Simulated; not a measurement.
# Au2Te6Cs2, a composed functional: a self-consistent calculation at fixed positions

Program: an electronic-structure code (development build), plane waves with its own PAW datasets. The cell is disordered. It was generated, and needn't be a real material.

## Input

Lengths are in Å, energies in eV and positions fractional. Keys for the starting density, mixing and convergence are left out.

```yaml
crystal:
  lattice:
    - [7.126126, 0.332932, 1.058302]
    - [-1.610798, 7.261843, -0.669965]
    - [-0.187986, -0.321007, 6.872037]
  atoms:
    - { symbol: Au, position: [0.211108, 0.357686, 0.618464] }
    - { symbol: Au, position: [0.891066, 0.08916, 0.483866] }
    - { symbol: Te, position: [0.804955, 0.753249, 0.186169] }
    - { symbol: Te, position: [0.146093, 0.647127, 0.944745] }
    - { symbol: Te, position: [0.4057, 0.565406, 0.215179] }
    - { symbol: Te, position: [0.140726, 0.806558, 0.405615] }
    - { symbol: Te, position: [0.075133, 0.269222, 0.131879] }
    - { symbol: Te, position: [0.200567, 0.012392, 0.794109] }
    - { symbol: Cs, position: [0.53127, 0.11339, 0.168034] }
    - { symbol: Cs, position: [0.636978, 0.685857, 0.698941] }
kpoints:
  mp_grid: { grid: [3, 3, 3], shift: [0.0, 0.0, 0.5] }
magnetization:
  spin_polarized: false
scf:
  occupations: { method: cold, width: 0.0259 }
  lower_state_search: "off"
hamiltonian:
  pseudopotentials: { kind: paw }
  xc: { exchange: r2scan, correlation: pbe }
basis:
  ecutwfc: 500
```

## Result

- Free energy: -79659.8427 eV per cell, -7965.9843 eV per atom (its zero depends on the PAW datasets)
- Energy extrapolated to zero smearing: -79659.8427 eV per cell
- Valence electrons: 152
- k-points at the start of the run: 14
- Spin: not polarised

Electrons near each atom are the smooth valence density's integral over a sphere (radii in Å: Au 1.40, Te 1.40, Cs 1.40). The spheres may overlap, only waves up to 11 Å⁻¹ are summed, and the values aren't ionic charges.

| Atom | Electrons |
|---|---|
| Au 1 | 17.70 |
| Au 2 | 17.73 |
| Te 3 | 14.11 |
| Te 4 | 14.03 |
| Te 5 | 14.05 |
| Te 6 | 14.06 |
| Te 7 | 14.05 |
| Te 8 | 14.02 |
| Cs 9 | 6.72 |
| Cs 10 | 6.71 |

Long-wave Fourier components of the smooth valence density, as its integral over the cell times exp(-iG·r), in electrons:

| h k l | d, Å | Re | Im |
|---|---|---|---|
| 0 1 0 | 7.300 | 2.56 | 8.74 |
| 1 0 0 | 7.059 | 33.9 | -36.1 |
| 0 0 1 | 6.793 | -4.92 | -16.4 |
| 1 -1 0 | 5.566 | 25.2 | 23.0 |
| 0 1 -1 | 5.271 | -25.2 | 5.33 |
| 1 0 1 | 5.149 | 10.1 | -2.35 |
| 0 1 1 | 4.720 | -3.07 | 16.1 |
| 1 1 0 | 4.694 | 7.05 | 8.02 |
| 1 -1 1 | 4.689 | -2.38 | -13.0 |
| 1 0 -1 | 4.675 | -25.1 | -7.24 |
| 1 -1 -1 | 4.003 | -19.8 | -7.86 |
| 1 1 -1 | 3.874 | -27.1 | 5.11 |
| 1 1 1 | 3.849 | -5.81 | -11.7 |
| 0 2 0 | 3.650 | -13.8 | -16.0 |

This state isn't known to be the ground state.
